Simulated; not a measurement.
# Ge6ZrCo6, a composed functional: a self-consistent calculation at fixed positions

Program: an electronic-structure code (development build), plane waves with its own PAW datasets. The cell is strained, with displaced atoms. It was generated, and needn't be a real material.

## Input

Lengths are in Å, energies in eV and positions fractional. Keys for the starting density, mixing and convergence are left out.

```yaml
crystal:
  lattice:
    - [2.604589, 4.404846, 0.029293]
    - [-2.479808, 4.332804, -0.021028]
    - [0.077634, 0.007362, 7.755257]
  atoms:
    - { symbol: Ge, position: [0.329963, 0.370989, 0.996286] }
    - { symbol: Ge, position: [0.631091, 0.691786, 0.975339] }
    - { symbol: Ge, position: [0.967515, 0.044334, 0.363523] }
    - { symbol: Ge, position: [0.065915, 0.971685, 0.658276] }
    - { symbol: Zr, position: [0.982598, 0.037676, 0.004527] }
    - { symbol: Co, position: [0.527793, 0.488354, 0.257928] }
    - { symbol: Co, position: [0.522021, 0.965708, 0.247788] }
    - { symbol: Co, position: [0.950642, 0.531156, 0.196453] }
    - { symbol: Co, position: [0.968511, 0.529047, 0.757772] }
    - { symbol: Co, position: [0.476441, 0.027937, 0.755842] }
    - { symbol: Co, position: [0.529918, 0.459586, 0.759434] }
    - { symbol: Ge, position: [0.300364, 0.364927, 0.534863] }
    - { symbol: Ge, position: [0.665539, 0.670072, 0.451273] }
kpoints:
  mp_grid: { grid: [4, 4, 3], shift: [0.0, 0.0, 0.0] }
magnetization:
  spin_polarized: false
scf:
  occupations: { method: fermi_dirac }
  lower_state_search: "off"
hamiltonian:
  pseudopotentials: { kind: paw }
  xc: { exchange: { pbe: 0.8, b88: 0.2 }, correlation: lyp }
basis:
  ecutwfc: 420
```

## Result

- Free energy: -60733.4938 eV per cell, -4671.8072 eV per atom (its zero depends on the PAW datasets)
- Energy extrapolated to zero smearing: -60733.3399 eV per cell
- Valence electrons: 198
- k-points at the start of the run: 26
- Spin: not polarised

Electrons near each atom are the smooth valence density's integral over a sphere (radii in Å: Ge 1.40, Zr 1.40, Co 1.39). The spheres may overlap, only waves up to 11 Å⁻¹ are summed, and the values aren't ionic charges.

| Atom | Electrons |
|---|---|
| Ge 1 | 13.57 |
| Ge 2 | 13.82 |
| Ge 3 | 13.16 |
| Ge 4 | 13.25 |
| Zr 5 | 10.09 |
| Co 6 | 17.38 |
| Co 7 | 17.33 |
| Co 8 | 17.30 |
| Co 9 | 17.22 |
| Co 10 | 17.26 |
| Co 11 | 17.33 |
| Ge 12 | 13.32 |
| Ge 13 | 13.77 |

Long-wave Fourier components of the smooth valence density, as its integral over the cell times exp(-iG·r), in electrons:

| h k l | d, Å | Re | Im |
|---|---|---|---|
| 0 0 1 | 7.754 | 2.82 | 2.87 |
| 1 0 0 | 4.448 | -22.3 | 8.56 |
| 1 1 0 | 4.367 | -18.7 | -7.09 |
| 0 1 0 | 4.339 | -23.5 | 2.09 |
| 1 0 1 | 3.889 | 10.0 | 3.78 |
| 0 0 2 | 3.877 | -39.5 | 2.23 |
| 1 0 -1 | 3.828 | -19.3 | 1.85 |
| 0 1 -1 | 3.813 | -16.8 | 1.14 |
| 1 1 1 | 3.808 | -15.9 | 0.27 |
| 1 1 -1 | 3.803 | -1.44 | 1.76 |
| 0 1 1 | 3.761 | -2.07 | 0.85 |
| 1 0 2 | 2.949 | -2.86 | -23.6 |
| 0 1 -2 | 2.915 | 7.02 | -3.55 |
| 1 1 2 | 2.902 | 15.6 | 11.5 |

This state isn't known to be the ground state.
